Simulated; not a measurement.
# Lu6Ge10, a composed functional: a self-consistent calculation at fixed positions

Program: an electronic-structure code (development build), plane waves with its own PAW datasets. The cell is a known structure type with other elements put in, at an estimated volume. It was generated, and needn't be a real material.

## Input

Lengths are in Å, energies in eV and positions fractional. Keys for the starting density, mixing and convergence are left out.

```yaml
crystal:
  lattice:
    - [-5.630429, 0.0, 0.0]
    - [2.815215, 0.0, 6.709033]
    - [2.815215, 8.44652, 0.0]
  atoms:
    - { symbol: Lu, position: [0.99981, 0.99962, 0.0] }
    - { symbol: Lu, position: [0.24981, 0.49962, 0.5] }
    - { symbol: Lu, position: [0.57782, 0.51308, 0.16358] }
    - { symbol: Lu, position: [0.93526, 0.51308, 0.83642] }
    - { symbol: Lu, position: [0.34884, 0.01308, 0.66358] }
    - { symbol: Lu, position: [0.66424, 0.01308, 0.33642] }
    - { symbol: Ge, position: [0.44752, 0.89504, 0.0] }
    - { symbol: Ge, position: [0.69752, 0.39504, 0.5] }
    - { symbol: Ge, position: [0.92233, 0.31176, 0.13536] }
    - { symbol: Ge, position: [0.38943, 0.31176, 0.86464] }
    - { symbol: Ge, position: [0.77479, 0.81176, 0.63536] }
    - { symbol: Ge, position: [0.03697, 0.81176, 0.36464] }
    - { symbol: Ge, position: [0.17925, 0.67344, 0.17394] }
    - { symbol: Ge, position: [0.49419, 0.67344, 0.82606] }
    - { symbol: Ge, position: [0.91813, 0.17344, 0.67394] }
    - { symbol: Ge, position: [0.25531, 0.17344, 0.32606] }
kpoints:
  mp_grid: { grid: [4, 3, 2], shift: [0.0, 0.0, 0.0] }
magnetization:
  spin_polarized: false
scf:
  occupations: { method: fermi_dirac }
  lower_state_search: "off"
hamiltonian:
  pseudopotentials: { kind: paw }
  xc: { exchange: r2scan, correlation: pbesol }
basis:
  ecutwfc: 500
```

## Result

- Free energy: -131625.6553 eV per cell, -8226.6035 eV per atom (its zero depends on the PAW datasets)
- Energy extrapolated to zero smearing: -131625.5723 eV per cell
- Valence electrons: 290
- k-points at the start of the run: 14
- Spin: not polarised

Electrons near each atom are the smooth valence density's integral over a sphere (radii in Å: Lu 1.40, Ge 1.40). The spheres may overlap, only waves up to 11 Å⁻¹ are summed, and the values aren't ionic charges.

| Atom | Electrons |
|---|---|
| Lu 1 | 22.84 |
| Lu 2 | 22.84 |
| Lu 3 | 22.84 |
| Lu 4 | 22.84 |
| Lu 5 | 22.84 |
| Lu 6 | 22.84 |
| Ge 7 | 13.19 |
| Ge 8 | 13.19 |
| Ge 9 | 13.18 |
| Ge 10 | 13.17 |
| Ge 11 | 13.17 |
| Ge 12 | 13.17 |
| Ge 13 | 13.28 |
| Ge 14 | 13.28 |
| Ge 15 | 13.28 |
| Ge 16 | 13.28 |

Long-wave Fourier components of the smooth valence density, as its integral over the cell times exp(-iG·r), in electrons:

| h k l | d, Å | Re | Im |
|---|---|---|---|
| 0 1 1 | 5.253 | -4.49 | 8.69 |
| 0 1 -1 | 5.253 | -4.49 | 8.69 |
| 1 0 0 | 4.963 | 1.62 | -4.64 |
| 1 0 -1 | 4.963 | 4.64 | 1.62 |
| 1 -1 0 | 4.963 | 1.62 | 4.64 |
| 1 -1 -1 | 4.963 | 4.64 | -1.62 |
| 0 0 2 | 4.223 | -6.57 | 0.00 |
| 1 0 1 | 3.817 | 14.6 | 8.20 |
| 1 0 -2 | 3.817 | 8.19 | -14.6 |
| 1 -1 1 | 3.817 | 14.6 | -8.19 |
| 1 -1 -2 | 3.817 | 8.18 | 14.6 |
| 1 1 0 | 3.429 | 5.18 | -6.79 |
| 1 -2 0 | 3.429 | 5.18 | 6.77 |
| 1 -2 -1 | 3.429 | -6.77 | 5.18 |

This state isn't known to be the ground state.
